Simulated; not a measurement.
# Au2Cr4F8, PBE: a self-consistent calculation at fixed positions

Program: an electronic-structure code (development build), plane waves with its own PAW datasets. The cell is a known structure type with other elements put in, then strained and with its atoms displaced. It was generated, and needn't be a real material.

## Input

Lengths are in Å, energies in eV and positions fractional. Keys for the starting density, mixing and convergence are left out.

```yaml
crystal:
  lattice:
    - [-3.141669, 3.159114, 4.09126]
    - [3.152775, -3.147268, 4.090686]
    - [3.162501, 3.1681, -4.082082]
  atoms:
    - { symbol: Au, position: [0.150352, 0.874059, 0.242464] }
    - { symbol: Au, position: [0.892652, 0.150697, 0.793522] }
    - { symbol: Cr, position: [0.994017, 0.474462, 0.469954] }
    - { symbol: Cr, position: [0.529274, 0.436127, 0.467943] }
    - { symbol: Cr, position: [0.463547, 0.464042, 0.979011] }
    - { symbol: Cr, position: [0.471009, 0.955743, 0.946221] }
    - { symbol: F, position: [0.691934, 0.23828, 0.476587] }
    - { symbol: F, position: [0.214555, 0.253686, 0.516487] }
    - { symbol: F, position: [0.344435, 0.27614, 0.108376] }
    - { symbol: F, position: [0.236853, 0.719054, 0.965584] }
    - { symbol: F, position: [0.321103, 0.758835, 0.536612] }
    - { symbol: F, position: [0.69622, 0.248966, 0.964905] }
    - { symbol: F, position: [0.698664, 0.739434, 0.956263] }
    - { symbol: F, position: [0.789211, 0.701455, 0.442884] }
kpoints:
  mp_grid: { grid: [4, 4, 4], shift: [0.0, 0.5, 0.0] }
magnetization:
  spin_polarized: false
scf:
  occupations: { method: fermi_dirac }
  lower_state_search: "off"
hamiltonian:
  pseudopotentials: { kind: paw }
  xc: pbe
basis:
  ecutwfc: 420
```

## Result

- Free energy: -46255.9842 eV per cell, -3303.9989 eV per atom (its zero depends on the PAW datasets)
- Energy extrapolated to zero smearing: -46255.6031 eV per cell
- Valence electrons: 150
- k-points at the start of the run: 32
- Spin: not polarised

Electrons near each atom are the smooth valence density's integral over a sphere (radii in Å: Au 1.40, Cr 1.40, F 0.96). The spheres may overlap, only waves up to 11 Å⁻¹ are summed, and the values aren't ionic charges.

| Atom | Electrons |
|---|---|
| Au 1 | 18.34 |
| Au 2 | 18.15 |
| Cr 3 | 13.44 |
| Cr 4 | 15.48 |
| Cr 5 | 13.65 |
| Cr 6 | 13.83 |
| F 7 | 6.92 |
| F 8 | 6.79 |
| F 9 | 6.97 |
| F 10 | 6.86 |
| F 11 | 6.78 |
| F 12 | 6.85 |
| F 13 | 6.73 |
| F 14 | 6.73 |

Long-wave Fourier components of the smooth valence density, as its integral over the cell times exp(-iG·r), in electrons:

| h k l | d, Å | Re | Im |
|---|---|---|---|
| 1 0 0 | 5.012 | -10.4 | -4.53 |
| 0 1 0 | 5.006 | -6.19 | -7.75 |
| 0 1 -1 | 4.998 | 6.81 | 0.29 |
| 1 0 -1 | 4.993 | -2.40 | -1.72 |
| 0 0 1 | 4.484 | 3.23 | -0.17 |
| 1 -1 0 | 4.455 | -5.62 | -7.02 |
| 1 1 -1 | 4.091 | 2.38 | 2.59 |
| 1 -1 1 | 3.163 | -27.7 | 1.31 |
| 1 -1 -1 | 3.158 | 29.5 | 12.9 |
| 1 1 0 | 3.028 | 23.3 | -1.66 |
| 1 1 -2 | 3.016 | -20.5 | 1.69 |
| 2 0 -1 | 3.013 | 20.9 | 2.67 |
| 0 2 -1 | 3.013 | -22.1 | 0.86 |
| 1 0 1 | 2.683 | -30.9 | -4.36 |

This state isn't known to be the ground state.
